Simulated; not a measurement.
# IrLa2Pb8, PBE: a self-consistent calculation at fixed positions

Program: an electronic-structure code (development build), plane waves with its own PAW datasets. The cell is a known structure type with other elements put in, then strained and with its atoms displaced. It was generated, and needn't be a real material.

## Input

Lengths are in Å, energies in eV and positions fractional. Keys for the starting density, mixing and convergence are left out.

```yaml
crystal:
  lattice:
    - [4.895172, -0.001216, -0.001093]
    - [-0.001216, 4.891076, -0.005116]
    - [-0.002858, -0.013384, 12.805512]
  atoms:
    - { symbol: Ir, position: [0.016235, 0.003353, 0.503227] }
    - { symbol: La, position: [0.011884, 0.002926, 0.801599] }
    - { symbol: La, position: [0.003622, 0.998545, 0.197723] }
    - { symbol: Pb, position: [0.505896, 0.969992, 0.998028] }
    - { symbol: Pb, position: [0.987149, 0.507802, 0.996676] }
    - { symbol: Pb, position: [0.997081, 0.507795, 0.617561] }
    - { symbol: Pb, position: [0.505476, 0.010405, 0.620117] }
    - { symbol: Pb, position: [0.998716, 0.499845, 0.381741] }
    - { symbol: Pb, position: [0.479554, 0.011915, 0.37772] }
    - { symbol: Pb, position: [0.494881, 0.495442, 0.803427] }
    - { symbol: Pb, position: [0.502337, 0.515847, 0.199294] }
kpoints:
  mp_grid: { grid: [4, 4, 2], shift: [0.5, 0.5, 0.0] }
magnetization:
  spin_polarized: false
scf:
  occupations: { method: fermi_dirac }
  lower_state_search: "off"
hamiltonian:
  pseudopotentials: { kind: paw }
  xc: pbe
basis:
  ecutwfc: 420
```

## Result

- Free energy: -119689.3784 eV per cell, -10880.8526 eV per atom (its zero depends on the PAW datasets)
- Energy extrapolated to zero smearing: -119689.2676 eV per cell
- Valence electrons: 151
- k-points at the start of the run: 16
- Spin: not polarised

Electrons near each atom are the smooth valence density's integral over a sphere (radii in Å: Ir 1.40, La 1.40, Pb 1.40). The spheres may overlap, only waves up to 11 Å⁻¹ are summed, and the values aren't ionic charges.

| Atom | Electrons |
|---|---|
| Ir 1 | 15.91 |
| La 2 | 8.23 |
| La 3 | 8.23 |
| Pb 4 | 12.05 |
| Pb 5 | 12.04 |
| Pb 6 | 12.12 |
| Pb 7 | 12.11 |
| Pb 8 | 12.11 |
| Pb 9 | 12.11 |
| Pb 10 | 12.08 |
| Pb 11 | 12.08 |

Long-wave Fourier components of the smooth valence density, as its integral over the cell times exp(-iG·r), in electrons:

| h k l | d, Å | Re | Im |
|---|---|---|---|
| 0 0 1 | 12.806 | -13.6 | 0.55 |
| 0 0 2 | 6.403 | 9.70 | 0.48 |
| 1 0 0 | 4.895 | 6.59 | -1.76 |
| 0 1 0 | 4.891 | 6.44 | 1.96 |
| 1 0 -1 | 4.573 | -15.7 | 2.37 |
| 0 1 -1 | 4.572 | -16.6 | 3.46 |
| 1 0 1 | 4.572 | -16.5 | 3.24 |
| 0 1 1 | 4.566 | -14.6 | 3.77 |
| 0 0 3 | 4.269 | 5.02 | 2.48 |
| 0 1 -2 | 3.891 | 15.9 | 2.42 |
| 1 0 -2 | 3.890 | 16.9 | 0.99 |
| 1 0 2 | 3.888 | 20.8 | -0.15 |
| 0 1 2 | 3.883 | 18.5 | 0.44 |
| 1 -1 0 | 3.461 | -12.7 | -2.44 |

This state isn't known to be the ground state.
